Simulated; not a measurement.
# OTl, HSE06: a self-consistent calculation at fixed positions

Program: an electronic-structure code (development build), plane waves with its own PAW datasets. The system is an isolated atom, molecule or cluster in a periodic box.

## Input

Lengths are in Å, energies in eV and positions fractional. Keys for the starting density, mixing and convergence are left out.

```yaml
crystal:
  lattice:
    - [11.618395, 0.0, 0.0]
    - [0.0, 11.618395, 0.0]
    - [0.0, 0.0, 11.618395]
  atoms:
    - { symbol: O, position: [0.5, 0.5, 0.405071383], spin: 0.5 }
    - { symbol: Tl, position: [0.5, 0.5, 0.594928617], spin: 0.5 }
kpoints:
  mp_grid: { grid: [1, 1, 1], shift: [0, 0, 0] }
magnetization:
  spin_polarized: true
scf:
  occupations: { method: fermi_dirac }
hamiltonian:
  pseudopotentials: { kind: paw }
  xc: hse06
basis:
  ecutwfc: 420
```

## Result

- Free energy: -12010.8561 eV per cell, -6005.4281 eV per atom (its zero depends on the PAW datasets)
- Energy extrapolated to zero smearing: -12010.8561 eV per cell
- Valence electrons: 19
- k-points at the start of the run: 1
- Spin: collinear
- Total spin moment of the cell: about 1.0 μB

Electrons near each atom are the smooth valence density's integral over a sphere (radii in Å: O 0.95, Tl 1.40). The spheres may overlap, only waves up to 11 Å⁻¹ are summed, and the values aren't ionic charges. The spin moments are the program's own, from other spheres that don't overlap.

| Atom | Electrons | Spin moment, μB |
|---|---|---|
| O 1 | 5.34 | 0.88 |
| Tl 2 | 11.20 | 0.00 |

Long-wave Fourier components of the smooth valence density, as its integral over the cell times exp(-iG·r), in electrons:

| h k l | d, Å | Re | Im |
|---|---|---|---|
| 0 0 1 | 11.618 | -15.0 | 3.26 |
| 0 1 0 | 11.618 | -18.3 | 0.00 |
| 1 0 0 | 11.618 | -18.3 | 0.00 |
| 0 1 1 | 8.215 | 14.4 | -3.08 |
| 0 1 -1 | 8.215 | 14.4 | 3.08 |
| 1 0 1 | 8.215 | 14.5 | -3.07 |
| 1 0 -1 | 8.215 | 14.5 | 3.07 |
| 1 1 0 | 8.215 | 17.7 | 0.00 |
| 1 -1 0 | 8.215 | 17.6 | 0.00 |
| 1 1 1 | 6.708 | -14.0 | 2.89 |
| 1 1 -1 | 6.708 | -14.0 | -2.89 |
| 1 -1 1 | 6.708 | -13.9 | 2.92 |
| 1 -1 -1 | 6.708 | -13.9 | -2.92 |
| 0 0 2 | 5.809 | 5.74 | -4.36 |

This state isn't known to be the ground state.
